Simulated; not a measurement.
# Al2Sr2, r2SCAN: a self-consistent calculation at fixed positions

Program: an electronic-structure code (development build), plane waves with its own PAW datasets. The cell is a known structure type with other elements put in, then strained and with its atoms displaced. It was generated, and needn't be a real material.

## Input

Lengths are in Å, energies in eV and positions fractional. Keys for the starting density, mixing and convergence are left out.

```yaml
crystal:
  lattice:
    - [4.780967, 0.009484, 0.037014]
    - [0.009484, 4.707339, -0.033564]
    - [0.037444, -0.033954, 4.805615]
  atoms:
    - { symbol: Al, position: [0.942849, 0.490393, 0.48954] }
    - { symbol: Al, position: [0.511449, 0.995811, 0.421215] }
    - { symbol: Sr, position: [0.01245, 0.081828, 0.989891] }
    - { symbol: Sr, position: [0.516734, 0.472129, 0.991747] }
kpoints:
  mp_grid: { grid: [4, 4, 4], shift: [0.5, 0.0, 0.5] }
magnetization:
  spin_polarized: false
scf:
  occupations: { method: fermi_dirac }
  lower_state_search: "off"
hamiltonian:
  pseudopotentials: { kind: paw }
  xc: r2scan
basis:
  ecutwfc: 500
```

## Result

- Free energy: -8190.1492 eV per cell, -2047.5373 eV per atom (its zero depends on the PAW datasets)
- Energy extrapolated to zero smearing: -8190.0946 eV per cell
- Valence electrons: 26
- k-points at the start of the run: 32
- Spin: not polarised

Electrons near each atom are the smooth valence density's integral over a sphere (radii in Å: Al 1.40, Sr 1.40). The spheres may overlap, only waves up to 11 Å⁻¹ are summed, and the values aren't ionic charges.

| Atom | Electrons |
|---|---|
| Al 1 | 1.89 |
| Al 2 | 1.87 |
| Sr 3 | 8.18 |
| Sr 4 | 8.18 |

Long-wave Fourier components of the smooth valence density, as its integral over the cell times exp(-iG·r), in electrons:

| h k l | d, Å | Re | Im |
|---|---|---|---|
| 0 0 1 | 4.805 | 10.9 | -0.11 |
| 1 0 0 | 4.780 | -0.07 | 0.92 |
| 0 1 0 | 4.707 | -0.81 | -4.67 |
| 1 0 1 | 3.416 | 0.00 | 0.27 |
| 0 1 -1 | 3.387 | -0.68 | -3.05 |
| 1 0 -1 | 3.363 | -0.09 | -0.59 |
| 1 1 0 | 3.361 | 7.97 | -2.84 |
| 1 -1 0 | 3.347 | 8.13 | 0.59 |
| 0 1 1 | 3.339 | -0.28 | -3.69 |
| 1 -1 1 | 2.774 | 8.11 | 1.28 |
| 1 1 1 | 2.755 | 8.05 | -1.28 |
| 1 1 -1 | 2.753 | 7.77 | -2.50 |
| 1 -1 -1 | 2.720 | 7.98 | 0.01 |
| 0 0 2 | 2.402 | 6.51 | 0.73 |

This state isn't known to be the ground state.
